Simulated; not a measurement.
# Ce2Cu2Si2, PBE0: a self-consistent calculation at fixed positions

Program: an electronic-structure code (development build), plane waves with its own PAW datasets. The cell is a known structure type with other elements put in, at an estimated volume. It was generated, and needn't be a real material.

## Input

Lengths are in Å, energies in eV and positions fractional. Keys for the starting density, mixing and convergence are left out.

```yaml
crystal:
  lattice:
    - [4.286525, 0.0, 0.0]
    - [-2.143263, 3.712243, 0.0]
    - [0.0, 0.0, 7.96418]
  atoms:
    - { symbol: Ce, position: [0.0, 0.0, 0.0], spin: 1.0 }
    - { symbol: Ce, position: [0.0, 0.0, 0.5], spin: 1.0 }
    - { symbol: Cu, position: [0.3333, 0.6667, 0.25], spin: 1.0 }
    - { symbol: Cu, position: [0.6666, 0.3333, 0.75], spin: 1.0 }
    - { symbol: Si, position: [0.3333, 0.6667, 0.75] }
    - { symbol: Si, position: [0.6666, 0.3333, 0.25] }
kpoints:
  mp_grid: { grid: [3, 3, 1], shift: [0, 0, 0] }
magnetization:
  spin_polarized: true
scf:
  occupations: { method: cold, width: 0.2409 }
hamiltonian:
  pseudopotentials: { kind: paw }
  xc: pbe0
basis:
  ecutwfc: 420
```

## Result

The hybrid ran on the mesh above. Its free energy and density were then corrected to a 5×5×3 mesh, by adding the change that a PBE run showed between the two meshes.

- Free energy: -27681.2784 eV per cell, -4613.5464 eV per atom (its zero depends on the PAW datasets)
- Valence electrons: 70
- k-points at the start of the run: 4
- Spin: collinear
- Total spin moment of the cell: about 2.4 μB

Electrons near each atom are the smooth valence density's integral over a sphere (radii in Å: Ce 1.40, Cu 1.40, Si 1.40). The spheres may overlap, only waves up to 11 Å⁻¹ are summed, and the values aren't ionic charges. The spin moments are the program's own, from other spheres that don't overlap.

| Atom | Electrons | Spin moment, μB |
|---|---|---|
| Ce 1 | 9.27 | 1.09 |
| Ce 2 | 9.27 | 1.09 |
| Cu 3 | 18.63 | 0.04 |
| Cu 4 | 18.63 | 0.04 |
| Si 5 | 3.37 | -0.01 |
| Si 6 | 3.37 | -0.01 |

Long-wave Fourier components of the smooth valence density, as its integral over the cell times exp(-iG·r), in electrons:

| h k l | d, Å | Re | Im |
|---|---|---|---|
| 0 0 2 | 3.982 | -23.1 | 0.00 |
| 0 1 0 | 3.712 | -5.39 | 0.00 |
| 1 -1 0 | 3.712 | -5.39 | -0.01 |
| 1 0 0 | 3.712 | -5.39 | -0.01 |
| 0 1 1 | 3.365 | 24.0 | 0.00 |
| 0 1 -1 | 3.365 | -24.0 | 0.00 |
| 1 0 1 | 3.365 | -24.0 | -0.01 |
| 1 0 -1 | 3.365 | 24.0 | 0.01 |
| 1 -1 1 | 3.365 | 24.0 | 0.01 |
| 1 -1 -1 | 3.365 | -24.0 | -0.01 |
| 0 1 2 | 2.715 | 22.2 | 0.00 |
| 0 1 -2 | 2.715 | 22.2 | 0.00 |
| 1 0 2 | 2.715 | 22.2 | 0.00 |
| 1 0 -2 | 2.715 | 22.2 | 0.00 |

This state isn't known to be the ground state. A hybrid can settle in a wrong state on a partly filled d or f shell, so these values are doubtful.
